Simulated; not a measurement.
# Cu4C4O12, PBE +U: a self-consistent calculation at fixed positions

Program: an electronic-structure code (development build), plane waves with its own PAW datasets. The cell matches entry 9000104 of the Crystallography Open Database, at 0.965 times its volume per atom.

## Input

Lengths are in Å, energies in eV and positions fractional. Keys for the starting density, mixing and convergence are left out.

```yaml
crystal:
  lattice:
    - [4.73865935, 2.73587427, 10.19661479]
    - [-2.36932968, 1.36793713, 5.0983074]
    - [0.0, -2.73586439, 5.0983074]
  atoms:
    - { symbol: Cu, position: [0.0, 0.0, 0.0], spin: 1.0 }
    - { symbol: Cu, position: [0.5, 0.0, 0.0], spin: 1.0 }
    - { symbol: Cu, position: [0.25, 0.5, 0.5], spin: 1.0 }
    - { symbol: Cu, position: [0.75, 0.5, 0.5], spin: 1.0 }
    - { symbol: C, position: [0.125, 0.25, 0.25], spin: 0.0 }
    - { symbol: C, position: [0.625, 0.25, 0.25], spin: 0.0 }
    - { symbol: C, position: [0.375, 0.75, 0.75], spin: 0.0 }
    - { symbol: C, position: [0.875, 0.75, 0.75], spin: 0.0 }
    - { symbol: O, position: [0.25905, 0.9819, 0.25], spin: 0.0 }
    - { symbol: O, position: [0.75905, 0.9819, 0.25], spin: 0.0 }
    - { symbol: O, position: [0.125, 0.5181, 0.9819], spin: 0.0 }
    - { symbol: O, position: [0.625, 0.5181, 0.9819], spin: 0.0 }
    - { symbol: O, position: [0.49095, 0.25, 0.5181], spin: 0.0 }
    - { symbol: O, position: [0.99095, 0.25, 0.5181], spin: 0.0 }
    - { symbol: O, position: [0.24095, 0.0181, 0.75], spin: 0.0 }
    - { symbol: O, position: [0.74095, 0.0181, 0.75], spin: 0.0 }
    - { symbol: O, position: [0.375, 0.4819, 0.0181], spin: 0.0 }
    - { symbol: O, position: [0.875, 0.4819, 0.0181], spin: 0.0 }
    - { symbol: O, position: [0.00905, 0.75, 0.4819], spin: 0.0 }
    - { symbol: O, position: [0.50905, 0.75, 0.4819], spin: 0.0 }
kpoints:
  mp_grid: { grid: [3, 5, 5], shift: [0.5, 0.0, 0.0] }
magnetization:
  spin_polarized: true
scf:
  occupations: { method: fermi_dirac, width: 0.0532 }
hamiltonian:
  pseudopotentials: { kind: paw }
  xc: pbe
  hubbard:
    projectors: all-electron-ortho-atomic
    sites: [{ species: Cu, l: d, u: 2.14, j: 0.67 }]
basis:
  ecutwfc: 420
```

## Result

- Free energy: -34302.0400 eV per cell, -1715.1020 eV per atom (its zero depends on the PAW datasets)
- Energy extrapolated to zero smearing: -34302.0028 eV per cell
- Valence electrons: 164
- k-points at the start of the run: 24
- Spin: collinear
- Total spin moment of the cell: about 4.0 μB

Electrons near each atom are the smooth valence density's integral over a sphere (radii in Å: Cu 1.40, C 1.06, O 0.95). The spheres may overlap, only waves up to 11 Å⁻¹ are summed, and the values aren't ionic charges. The spin moments are the program's own, from other spheres that don't overlap.

| Atom | Electrons | Spin moment, μB |
|---|---|---|
| Cu 1 | 18.34 | 0.59 |
| Cu 2 | 18.34 | 0.59 |
| Cu 3 | 18.34 | 0.59 |
| Cu 4 | 18.34 | 0.59 |
| C 5 | 6.15 | 0.00 |
| C 6 | 6.15 | 0.00 |
| C 7 | 6.15 | 0.00 |
| C 8 | 6.15 | 0.00 |
| O 9 | 5.95 | 0.09 |
| O 10 | 5.95 | 0.09 |
| O 11 | 5.95 | 0.09 |
| O 12 | 5.95 | 0.09 |
| O 13 | 5.95 | 0.09 |
| O 14 | 5.95 | 0.09 |
| O 15 | 5.95 | 0.09 |
| O 16 | 5.95 | 0.09 |
| O 17 | 5.95 | 0.09 |
| O 18 | 5.95 | 0.09 |
| O 19 | 5.95 | 0.09 |
| O 20 | 5.95 | 0.09 |

Long-wave Fourier components of the smooth valence density, as the integral over the cell of the density times exp(-iG·r), in electrons:

| h k l | d, Å | Re | Im |
|---|---|---|---|
| 2 1 0 | 3.616 | 37.3 | 0.00 |
| 2 0 1 | 3.616 | 37.3 | 0.00 |
| 0 1 1 | 3.616 | 37.3 | 0.00 |
| 4 1 1 | 2.798 | 76.4 | 0.00 |
| 2 2 1 | 2.798 | 76.4 | 0.00 |
| 2 1 2 | 2.798 | 76.4 | 0.00 |
| 4 2 2 | 2.549 | -0.57 | 0.00 |
| 0 1 -1 | 2.369 | 39.3 | 0.00 |
| 2 -1 0 | 2.369 | 39.3 | 0.00 |
| 2 0 -1 | 2.369 | 39.3 | 0.00 |
| 2 2 0 | 2.149 | -29.3 | 0.00 |
| 2 0 2 | 2.149 | 29.3 | 0.00 |
| 4 0 1 | 2.149 | -29.3 | 0.00 |
| 4 1 0 | 2.149 | 29.3 | 0.00 |

This state isn't known to be the ground state.
